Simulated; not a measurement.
# Ba3P3Na3, PBE: a self-consistent calculation at fixed positions

Program: an electronic-structure code (development build), plane waves with its own PAW datasets. The cell is strained, with displaced atoms. It was generated, and needn't be a real material.

## Input

Lengths are in Å, energies in eV and positions fractional. Keys for the starting density, mixing and convergence are left out.

```yaml
crystal:
  lattice:
    - [3.912835, 6.689827, 0.125321]
    - [-4.108542, 6.802819, 0.042462]
    - [0.048797, 0.057048, 4.703235]
  atoms:
    - { symbol: Ba, position: [0.645755, 0.378788, 0.508078] }
    - { symbol: Ba, position: [0.404384, 0.032975, 0.496282] }
    - { symbol: Ba, position: [0.06803, 0.600431, 0.510692] }
    - { symbol: P, position: [0.318602, 0.33284, 0.025057] }
    - { symbol: P, position: [0.639269, 0.727814, 0.026821] }
    - { symbol: Na, position: [0.222123, 0.754088, 0.942184] }
    - { symbol: Na, position: [0.763316, 0.000817, 0.948837] }
    - { symbol: Na, position: [0.011087, 0.184246, 0.97685] }
    - { symbol: P, position: [0.980217, 0.992245, 0.51421] }
kpoints:
  mp_grid: { grid: [3, 3, 4], shift: [0.5, 0.5, 0.0] }
magnetization:
  spin_polarized: false
scf:
  occupations: { method: fermi_dirac }
  lower_state_search: "off"
hamiltonian:
  pseudopotentials: { kind: paw }
  xc: pbe
basis:
  ecutwfc: 420
```

## Result

- Free energy: -24580.0254 eV per cell, -2731.1139 eV per atom (its zero depends on the PAW datasets)
- Energy extrapolated to zero smearing: -24580.0223 eV per cell
- Valence electrons: 72
- k-points at the start of the run: 19
- Spin: not polarised

Electrons near each atom are the smooth valence density's integral over a sphere (radii in Å: Ba 1.40, P 1.39, Na 1.40). The spheres may overlap, only waves up to 11 Å⁻¹ are summed, and the values aren't ionic charges.

| Atom | Electrons |
|---|---|
| Ba 1 | 7.39 |
| Ba 2 | 7.41 |
| Ba 3 | 7.45 |
| P 4 | 4.39 |
| P 5 | 4.25 |
| Na 6 | 8.35 |
| Na 7 | 8.45 |
| Na 8 | 8.34 |
| P 9 | 4.55 |

Long-wave Fourier components of the smooth valence density, as the integral over the cell of the density times exp(-iG·r), in electrons:

| h k l | d, Å | Re | Im |
|---|---|---|---|
| 0 1 0 | 6.981 | 9.05 | -0.91 |
| 1 0 0 | 6.806 | 5.91 | -1.98 |
| 1 1 0 | 6.743 | 7.06 | 5.33 |
| 0 0 1 | 4.701 | 7.26 | 6.01 |
| 1 -1 0 | 4.009 | -3.69 | 4.48 |
| 1 2 0 | 3.970 | -6.91 | -0.26 |
| 1 0 1 | 3.925 | 5.65 | 2.58 |
| 0 1 -1 | 3.910 | 9.47 | -0.91 |
| 1 1 1 | 3.902 | 3.33 | 3.35 |
| 0 1 1 | 3.889 | 6.30 | 4.71 |
| 2 1 0 | 3.873 | 5.69 | 2.31 |
| 1 0 -1 | 3.814 | 5.51 | -2.90 |
| 1 1 -1 | 3.812 | 7.47 | -4.94 |
| 0 2 0 | 3.490 | -0.25 | -4.75 |

This state isn't known to be the ground state.
